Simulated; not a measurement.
# CuCsF, r2SCAN: a self-consistent calculation at fixed positions

Program: an electronic-structure code (development build), plane waves with its own PAW datasets. The system is an isolated atom, molecule or cluster in a periodic box.

## Input

Lengths are in Å, energies in eV and positions fractional. Keys for the starting density, mixing and convergence are left out.

```yaml
crystal:
  lattice:
    - [14.094556, 0.0, 0.0]
    - [0.0, 13.09464, 0.0]
    - [0.0, 0.0, 11.359912]
  atoms:
    - { symbol: Cu, position: [0.617303327, 0.411919651, 0.525177702], spin: 1 }
    - { symbol: Cs, position: [0.382696673, 0.516902425, 0.474822298] }
    - { symbol: F, position: [0.57310798, 0.588080349, 0.494165401] }
kpoints:
  mp_grid: { grid: [1, 1, 1], shift: [0.0, 0.0, 0.0] }
magnetization:
  spin_polarized: true
scf:
  occupations: { method: fermi_dirac, width: 0.0289 }
hamiltonian:
  pseudopotentials: { kind: paw }
  xc: r2scan
basis:
  ecutwfc: 500
```

## Result

- Free energy: -13124.5053 eV per cell, -4374.8351 eV per atom (its zero depends on the PAW datasets)
- Energy extrapolated to zero smearing: -13124.5053 eV per cell
- Valence electrons: 35
- k-points at the start of the run: 1
- Spin: collinear
- Total spin moment of the cell: about 1.0 μB

Electrons near each atom are the smooth valence density's integral over a sphere (radii in Å: Cu 1.40, Cs 1.40, F 0.96). The spheres may overlap, only waves up to 11 Å⁻¹ are summed, and the values aren't ionic charges. The spin moments are the program's own, from other spheres that don't overlap.

| Atom | Electrons | Spin moment, μB |
|---|---|---|
| Cu 1 | 17.93 | 0.23 |
| Cs 2 | 6.67 | 0.00 |
| F 3 | 6.63 | 0.08 |

Long-wave Fourier components of the smooth valence density, as its integral over the cell times exp(-iG·r), in electrons:

| h k l | d, Å | Re | Im |
|---|---|---|---|
| 1 0 0 | 14.095 | -26.5 | 10.7 |
| 0 1 0 | 13.095 | -30.0 | -5.24 |
| 0 0 1 | 11.360 | -33.5 | 1.47 |
| 1 1 0 | 9.593 | 28.1 | -5.06 |
| 1 -1 0 | 9.593 | 17.4 | -11.6 |
| 1 0 1 | 8.845 | 22.8 | -11.6 |
| 1 0 -1 | 8.845 | 28.0 | -9.48 |
| 0 1 1 | 8.581 | 30.5 | 3.94 |
| 0 1 -1 | 8.581 | 26.9 | 6.11 |
| 1 1 1 | 7.329 | -26.0 | 6.94 |
| 1 1 -1 | 7.329 | -27.8 | 3.36 |
| 1 -1 1 | 7.329 | -13.0 | 11.2 |
| 1 -1 -1 | 7.329 | -20.2 | 11.6 |
| 2 0 0 | 7.047 | 6.83 | -16.8 |

This state isn't known to be the ground state.
